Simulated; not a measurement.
# SrTiO3, r2SCAN0: a self-consistent calculation at fixed positions

Program: an electronic-structure code (development build), plane waves with its own PAW datasets. The cell is strained, with displaced atoms. It was generated, and needn't be a real material.

## Input

Lengths are in Å, energies in eV and positions fractional. Keys for the starting density, mixing and convergence are left out.

```yaml
crystal:
  lattice:
    - [3.974708, -0.033609, 0.024438]
    - [-0.033609, 3.846952, -0.001547]
    - [0.024438, -0.001547, 3.878497]
  atoms:
    - { symbol: Sr, position: [0.996174, 0.007576, 0.037504] }
    - { symbol: Ti, position: [0.514863, 0.501355, 0.529734], spin: 1.0 }
    - { symbol: O, position: [0.030911, 0.477905, 0.504944] }
    - { symbol: O, position: [0.506555, 0.019392, 0.509321] }
    - { symbol: O, position: [0.5267, 0.518508, 0.997791] }
kpoints:
  mp_grid: { grid: [3, 3, 3], shift: [0, 0, 0] }
magnetization:
  spin_polarized: true
scf:
  occupations: { method: fermi_dirac }
hamiltonian:
  pseudopotentials: { kind: paw }
  xc: r2scan0
basis:
  ecutwfc: 500
```

## Result

The hybrid ran on the mesh above. Its free energy and density were then corrected to a 5×5×5 mesh, by adding the change that an r2SCAN run showed between the two meshes.

- Free energy: -7771.8042 eV per cell, -1554.3608 eV per atom (its zero depends on the PAW datasets)
- Valence electrons: 40
- k-points at the start of the run: 14
- Spin: collinear, with every site's spin moment under 0.01 μB

Electrons near each atom are the smooth valence density's integral over a sphere (radii in Å: Sr 1.40, Ti 1.40, O 0.95). The spheres may overlap, only waves up to 11 Å⁻¹ are summed, and the values aren't ionic charges.

| Atom | Electrons |
|---|---|
| Sr 1 | 8.04 |
| Ti 2 | 12.13 |
| O 3 | 5.80 |
| O 4 | 5.83 |
| O 5 | 5.83 |

Long-wave Fourier components of the smooth valence density, as its integral over the cell times exp(-iG·r), in electrons:

| h k l | d, Å | Re | Im |
|---|---|---|---|
| 1 0 0 | 3.974 | -7.59 | 1.01 |
| 0 0 1 | 3.878 | -7.59 | 0.71 |
| 0 1 0 | 3.846 | -7.52 | -0.98 |
| 1 0 1 | 2.793 | 6.31 | -1.54 |
| 1 -1 0 | 2.788 | 6.73 | 0.59 |
| 1 0 -1 | 2.759 | 6.41 | 3.29 |
| 1 1 0 | 2.740 | 6.24 | -1.01 |
| 0 1 -1 | 2.732 | 6.18 | 3.53 |
| 0 1 1 | 2.730 | 6.13 | -0.76 |
| 1 -1 1 | 2.274 | 8.33 | -0.35 |
| 1 -1 -1 | 2.254 | 7.98 | -0.47 |
| 1 1 1 | 2.247 | 8.15 | -1.26 |
| 1 1 -1 | 2.230 | 7.92 | -1.37 |
| 2 0 0 | 1.987 | 15.6 | -3.19 |

This state isn't known to be the ground state. A hybrid can settle in a wrong state on a partly filled d or f shell, so these values are doubtful.
